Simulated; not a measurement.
# C2AgRb, a composed functional: a self-consistent calculation at fixed positions

Program: an electronic-structure code (development build), plane waves with its own PAW datasets. The cell is a known structure type with other elements put in, at an estimated volume. It was generated, and needn't be a real material.

## Input

Lengths are in Å, energies in eV and positions fractional. Keys for the starting density, mixing and convergence are left out.

```yaml
crystal:
  lattice:
    - [4.587348, 0.0, 0.0]
    - [0.0, 4.587348, 0.0]
    - [0.0, 0.0, 5.057065]
  atoms:
    - { symbol: C, position: [0.0, 0.0, 0.378] }
    - { symbol: C, position: [0.0, 0.0, 0.622] }
    - { symbol: Ag, position: [0.0, 0.0, 0.0] }
    - { symbol: Rb, position: [0.5, 0.5, 0.5] }
kpoints:
  mp_grid: { grid: [3, 3, 2], shift: [0, 0, 0] }
magnetization:
  spin_polarized: false
scf:
  occupations: { method: fermi_dirac }
hamiltonian:
  pseudopotentials: { kind: paw }
  xc: { exchange: pbe, correlation: pbe, exx: { coeff: 0.302 } }
basis:
  ecutwfc: 420
```

## Result

The hybrid ran on the mesh above. Its free energy and density were then corrected to a 4×4×4 mesh, by adding the change that a PBE run showed between the two meshes.

- Free energy: -11364.2060 eV per cell, -2841.0515 eV per atom (its zero depends on the PAW datasets)
- Valence electrons: 36
- k-points at the start of the run: 6
- Spin: not polarised

Electrons near each atom are the smooth valence density's integral over a sphere (radii in Å: C 1.06, Ag 1.40, Rb 1.40). The spheres may overlap, only waves up to 11 Å⁻¹ are summed, and the values aren't ionic charges.

| Atom | Electrons |
|---|---|
| C 1 | 4.41 |
| C 2 | 4.41 |
| Ag 3 | 18.60 |
| Rb 4 | 7.45 |

Long-wave Fourier components of the smooth valence density, as its integral over the cell times exp(-iG·r), in electrons:

| h k l | d, Å | Re | Im |
|---|---|---|---|
| 0 0 1 | 5.057 | 4.72 | 0.00 |
| 0 1 0 | 4.587 | 16.2 | 0.00 |
| 1 0 0 | 4.587 | 16.2 | 0.00 |
| 0 1 1 | 3.398 | 14.7 | 0.00 |
| 0 1 -1 | 3.398 | 14.7 | 0.00 |
| 1 0 1 | 3.398 | 14.7 | 0.00 |
| 1 0 -1 | 3.398 | 14.7 | 0.00 |
| 1 1 0 | 3.244 | 23.0 | 0.00 |
| 1 -1 0 | 3.244 | 23.0 | 0.00 |
| 1 1 1 | 2.730 | 5.04 | 0.00 |
| 1 1 -1 | 2.730 | 5.04 | 0.00 |
| 1 -1 1 | 2.730 | 5.04 | 0.00 |
| 1 -1 -1 | 2.730 | 5.04 | 0.00 |
| 0 0 2 | 2.529 | 14.4 | 0.00 |

This state isn't known to be the ground state.
